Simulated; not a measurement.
# Ga2Rh2K2, a composed functional: a self-consistent calculation at fixed positions

Program: an electronic-structure code (development build), plane waves with its own PAW datasets. The cell is disordered. It was generated, and needn't be a real material.

## Input

Lengths are in Å, energies in eV and positions fractional. Keys for the starting density, mixing and convergence are left out.

```yaml
crystal:
  lattice:
    - [5.517558, 0.071331, -1.099888]
    - [-0.057744, 5.142763, 1.136626]
    - [-0.617919, -0.440897, 5.354676]
  atoms:
    - { symbol: Ga, position: [0.128228, 0.982633, 0.772436] }
    - { symbol: Ga, position: [0.400877, 0.860208, 0.232688] }
    - { symbol: Rh, position: [0.726155, 0.912683, 0.953978] }
    - { symbol: Rh, position: [0.669657, 0.261561, 0.267697] }
    - { symbol: K, position: [0.076986, 0.435015, 0.03452] }
    - { symbol: K, position: [0.461357, 0.436722, 0.668796] }
kpoints:
  mp_grid: { grid: [4, 4, 4], shift: [0.0, 0.5, 0.5] }
magnetization:
  spin_polarized: false
scf:
  occupations: { method: fermi_dirac }
  lower_state_search: "off"
hamiltonian:
  pseudopotentials: { kind: paw }
  xc: { exchange: { rpbe: 0.59, pbe: 0.41 }, correlation: lda }
basis:
  ecutwfc: 420
```

## Result

- Free energy: -23676.1956 eV per cell, -3946.0326 eV per atom (its zero depends on the PAW datasets)
- Energy extrapolated to zero smearing: -23676.1069 eV per cell
- Valence electrons: 78
- k-points at the start of the run: 32
- Spin: not polarised

Electrons near each atom are the smooth valence density's integral over a sphere (radii in Å: Ga 1.40, Rh 1.40, K 1.40). The spheres may overlap, only waves up to 11 Å⁻¹ are summed, and the values aren't ionic charges.

| Atom | Electrons |
|---|---|
| Ga 1 | 11.87 |
| Ga 2 | 12.00 |
| Rh 3 | 16.04 |
| Rh 4 | 16.08 |
| K 5 | 7.97 |
| K 6 | 7.97 |

Long-wave Fourier components of the smooth valence density, as its integral over the cell times exp(-iG·r), in electrons:

| h k l | d, Å | Re | Im |
|---|---|---|---|
| 1 0 0 | 5.356 | -11.3 | 7.49 |
| 0 1 0 | 5.219 | 16.8 | -2.57 |
| 0 0 1 | 5.105 | 18.5 | -5.76 |
| 1 0 -1 | 4.428 | -2.48 | -7.55 |
| 0 1 1 | 3.910 | 3.62 | 11.6 |
| 1 1 0 | 3.740 | 9.32 | 2.44 |
| 1 -1 0 | 3.736 | -7.11 | 2.97 |
| 1 -1 -1 | 3.579 | -2.93 | -17.3 |
| 0 1 -1 | 3.434 | 15.0 | 3.32 |
| 1 0 1 | 3.236 | 14.8 | 19.9 |
| 1 1 -1 | 3.205 | -10.7 | 4.48 |
| 1 1 1 | 2.858 | -16.5 | 4.77 |
| 2 0 -1 | 2.739 | -14.0 | -9.52 |
| 2 0 0 | 2.678 | -5.38 | -13.0 |

This state isn't known to be the ground state.
